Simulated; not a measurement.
# K2ZrSe2O6, PBE: a self-consistent calculation at fixed positions

Program: an electronic-structure code (development build), plane waves with its own PAW datasets. The cell is a known structure type with other elements put in, then strained and with its atoms displaced. It was generated, and needn't be a real material.

## Input

Lengths are in Å, energies in eV and positions fractional. Keys for the starting density, mixing and convergence are left out.

```yaml
crystal:
  lattice:
    - [2.888445, 4.843788, -0.033228]
    - [-2.924066, 4.864353, -0.004782]
    - [-0.01965, -3.260366, 6.272196]
  atoms:
    - { symbol: K, position: [0.195438, 0.196286, 0.581894] }
    - { symbol: K, position: [0.801884, 0.803719, 0.412595] }
    - { symbol: Zr, position: [0.993725, 0.997279, 0.998802] }
    - { symbol: Se, position: [0.617937, 0.623336, 0.87512] }
    - { symbol: Se, position: [0.363143, 0.378709, 0.114197] }
    - { symbol: O, position: [0.732118, 0.279368, 0.770432] }
    - { symbol: O, position: [0.740663, 0.758196, 0.774507] }
    - { symbol: O, position: [0.271424, 0.751607, 0.774311] }
    - { symbol: O, position: [0.252463, 0.726309, 0.232893] }
    - { symbol: O, position: [0.732431, 0.242791, 0.228796] }
    - { symbol: O, position: [0.258553, 0.247865, 0.223709] }
kpoints:
  mp_grid: { grid: [4, 4, 3], shift: [0.5, 0.5, 0.5] }
magnetization:
  spin_polarized: false
scf:
  occupations: { method: fermi_dirac }
  lower_state_search: "off"
hamiltonian:
  pseudopotentials: { kind: paw }
  xc: pbe
basis:
  ecutwfc: 420
```

## Result

- Free energy: -21602.0719 eV per cell, -1963.8247 eV per atom (its zero depends on the PAW datasets)
- Energy extrapolated to zero smearing: -21601.9804 eV per cell
- Valence electrons: 98
- k-points at the start of the run: 24
- Spin: not polarised

Electrons near each atom are the smooth valence density's integral over a sphere (radii in Å: K 1.40, Zr 1.40, Se 1.40, O 0.95). The spheres may overlap, only waves up to 11 Å⁻¹ are summed, and the values aren't ionic charges.

| Atom | Electrons |
|---|---|
| K 1 | 7.85 |
| K 2 | 7.85 |
| Zr 3 | 10.11 |
| Se 4 | 17.07 |
| Se 5 | 16.79 |
| O 6 | 5.79 |
| O 7 | 5.79 |
| O 8 | 5.80 |
| O 9 | 5.75 |
| O 10 | 5.70 |
| O 11 | 5.82 |

Long-wave Fourier components of the smooth valence density, as its integral over the cell times exp(-iG·r), in electrons:

| h k l | d, Å | Re | Im |
|---|---|---|---|
| 0 0 1 | 6.259 | 22.3 | 0.48 |
| 0 1 0 | 4.840 | -6.92 | 0.27 |
| 1 0 0 | 4.790 | -7.80 | -0.70 |
| 1 1 -1 | 4.708 | -6.30 | 0.13 |
| 1 0 -1 | 4.416 | 7.83 | 0.93 |
| 0 1 -1 | 4.407 | 7.23 | 0.41 |
| 1 1 0 | 4.298 | 8.30 | 0.93 |
| 0 1 1 | 3.431 | -23.7 | -0.63 |
| 1 0 1 | 3.392 | -23.6 | -2.37 |
| 1 1 -2 | 3.388 | -24.2 | -0.42 |
| 0 0 2 | 3.130 | -13.6 | 0.64 |
| 1 0 -2 | 3.015 | 34.3 | -0.12 |
| 0 1 -2 | 2.997 | 33.3 | -1.30 |
| 1 1 1 | 2.959 | 33.0 | 1.84 |

This state isn't known to be the ground state.
